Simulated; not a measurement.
# Br2O2Sm2CePd3B, r2SCAN: a self-consistent calculation at fixed positions

Program: an electronic-structure code (development build), plane waves with its own PAW datasets. The cell is a stack of two films. It was generated, and needn't be a real material.

## Input

Lengths are in Å, energies in eV and positions fractional. Keys for the starting density, mixing and convergence are left out.

```yaml
crystal:
  lattice:
    - [4.098887, 0.003011, 0.003595]
    - [-0.003011, -4.08797, -0.005017]
    - [0.010888, 0.015198, 12.397937]
  atoms:
    - { symbol: Br, position: [0.021403, 0.009972, 0.073453] }
    - { symbol: Br, position: [0.51556, 0.539539, 0.514367] }
    - { symbol: O, position: [0.007332, 0.530861, 0.289336] }
    - { symbol: O, position: [0.42647, 0.957411, 0.304657] }
    - { symbol: Sm, position: [0.90685, 0.976998, 0.401403] }
    - { symbol: Sm, position: [0.500705, 0.481208, 0.209919] }
    - { symbol: Ce, position: [0.552874, 0.828094, 0.884699] }
    - { symbol: Pd, position: [0.001166, 0.914332, 0.709765] }
    - { symbol: Pd, position: [0.550744, 0.415307, 0.699046] }
    - { symbol: Pd, position: [0.047113, 0.354187, 0.883827] }
    - { symbol: B, position: [0.996995, 0.369471, 0.719717] }
kpoints:
  mp_grid: { grid: [5, 5, 2], shift: [0.5, 0.0, 0.5] }
magnetization:
  spin_polarized: false
scf:
  occupations: { method: fermi_dirac, width: 0.0147 }
  lower_state_search: standard
hamiltonian:
  pseudopotentials: { kind: paw }
  xc: r2scan
basis:
  ecutwfc: 500
```

## Result

- Free energy: -50943.0936 eV per cell, -4631.1903 eV per atom (its zero depends on the PAW datasets)
- Energy extrapolated to zero smearing: -50943.0834 eV per cell
- Valence electrons: 127
- k-points at the start of the run: 25
- Spin: not polarised

Electrons near each atom are the smooth valence density's integral over a sphere (radii in Å: Br 1.40, O 0.95, Sm 1.40, Ce 1.40, Pd 1.40, B 1.15). The spheres may overlap, only waves up to 11 Å⁻¹ are summed, and the values aren't ionic charges.

| Atom | Electrons |
|---|---|
| Br 1 | 6.16 |
| Br 2 | 6.32 |
| O 3 | 5.70 |
| O 4 | 5.70 |
| Sm 5 | 13.71 |
| Sm 6 | 13.77 |
| Ce 7 | 9.42 |
| Pd 8 | 17.68 |
| Pd 9 | 17.78 |
| Pd 10 | 17.61 |
| B 11 | 3.59 |

Long-wave Fourier components of the smooth valence density, as its integral over the cell times exp(-iG·r), in electrons:

| h k l | d, Å | Re | Im |
|---|---|---|---|
| 0 0 1 | 12.398 | -1.76 | 18.1 |
| 0 0 2 | 6.199 | -34.4 | 14.0 |
| 0 0 3 | 4.133 | 10.4 | -1.83 |
| 1 0 0 | 4.099 | 8.46 | 5.92 |
| 0 1 0 | 4.088 | -6.77 | -2.99 |
| 1 0 1 | 3.894 | 1.79 | 2.12 |
| 1 0 -1 | 3.890 | 5.86 | -17.4 |
| 0 1 -1 | 3.885 | -13.3 | -4.24 |
| 0 1 1 | 3.880 | -0.65 | -9.15 |
| 1 0 2 | 3.422 | 7.08 | 17.4 |
| 0 1 -2 | 3.417 | 9.71 | -8.30 |
| 1 0 -2 | 3.416 | 6.28 | -16.8 |
| 0 1 2 | 3.409 | 11.4 | 9.09 |
| 0 0 4 | 3.099 | -2.29 | 27.0 |

This state isn't known to be the ground state.
